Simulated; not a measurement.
# ONbNa3, PBE: a self-consistent calculation at fixed positions

Program: an electronic-structure code (development build), plane waves with its own PAW datasets. The cell is a known structure type with other elements put in, at an estimated volume. It was generated, and needn't be a real material.

## Input

Lengths are in Å, energies in eV and positions fractional. Keys for the starting density, mixing and convergence are left out.

```yaml
crystal:
  lattice:
    - [4.322327, 0.0, 0.0]
    - [0.0, 4.322327, 0.0]
    - [0.0, 0.0, 4.322327]
  atoms:
    - { symbol: O, position: [0.0, 0.0, 0.0] }
    - { symbol: Nb, position: [0.5, 0.5, 0.5] }
    - { symbol: Na, position: [0.5, 0.0, 0.0] }
    - { symbol: Na, position: [0.0, 0.5, 0.0] }
    - { symbol: Na, position: [0.0, 0.0, 0.5] }
kpoints:
  mp_grid: { grid: [4, 4, 4], shift: [0.0, 0.0, 0.0] }
magnetization:
  spin_polarized: false
scf:
  occupations: { method: fermi_dirac, width: 0.0197 }
  lower_state_search: "off"
hamiltonian:
  pseudopotentials: { kind: paw }
  xc: pbe
basis:
  ecutwfc: 420
```

## Result

- Free energy: -9573.0365 eV per cell, -1914.6073 eV per atom (its zero depends on the PAW datasets)
- Energy extrapolated to zero smearing: -9573.0300 eV per cell
- Valence electrons: 46
- k-points at the start of the run: 10
- Spin: not polarised

Electrons near each atom are the smooth valence density's integral over a sphere (radii in Å: O 0.95, Nb 1.40, Na 1.40). The spheres may overlap, only waves up to 11 Å⁻¹ are summed, and the values aren't ionic charges.

| Atom | Electrons |
|---|---|
| O 1 | 5.59 |
| Nb 2 | 11.07 |
| Na 3 | 8.72 |
| Na 4 | 8.72 |
| Na 5 | 8.72 |

Long-wave Fourier components of the smooth valence density, as its integral over the cell times exp(-iG·r), in electrons:

| h k l | d, Å | Re | Im |
|---|---|---|---|
| 0 0 1 | 4.322 | 3.78 | 0.00 |
| 0 1 0 | 4.322 | 3.78 | 0.00 |
| 1 0 0 | 4.322 | 3.78 | 0.00 |
| 0 1 1 | 3.056 | 4.75 | 0.00 |
| 0 1 -1 | 3.056 | 4.75 | 0.00 |
| 1 0 1 | 3.056 | 4.75 | 0.00 |
| 1 0 -1 | 3.056 | 4.75 | 0.00 |
| 1 1 0 | 3.056 | 4.75 | 0.00 |
| 1 -1 0 | 3.056 | 4.75 | 0.00 |
| 1 1 1 | 2.495 | -19.7 | 0.00 |
| 1 1 -1 | 2.495 | -19.7 | 0.00 |
| 1 -1 1 | 2.495 | -19.7 | 0.00 |
| 1 -1 -1 | 2.495 | -19.7 | 0.00 |
| 0 0 2 | 2.161 | 24.8 | 0.00 |

This state isn't known to be the ground state.
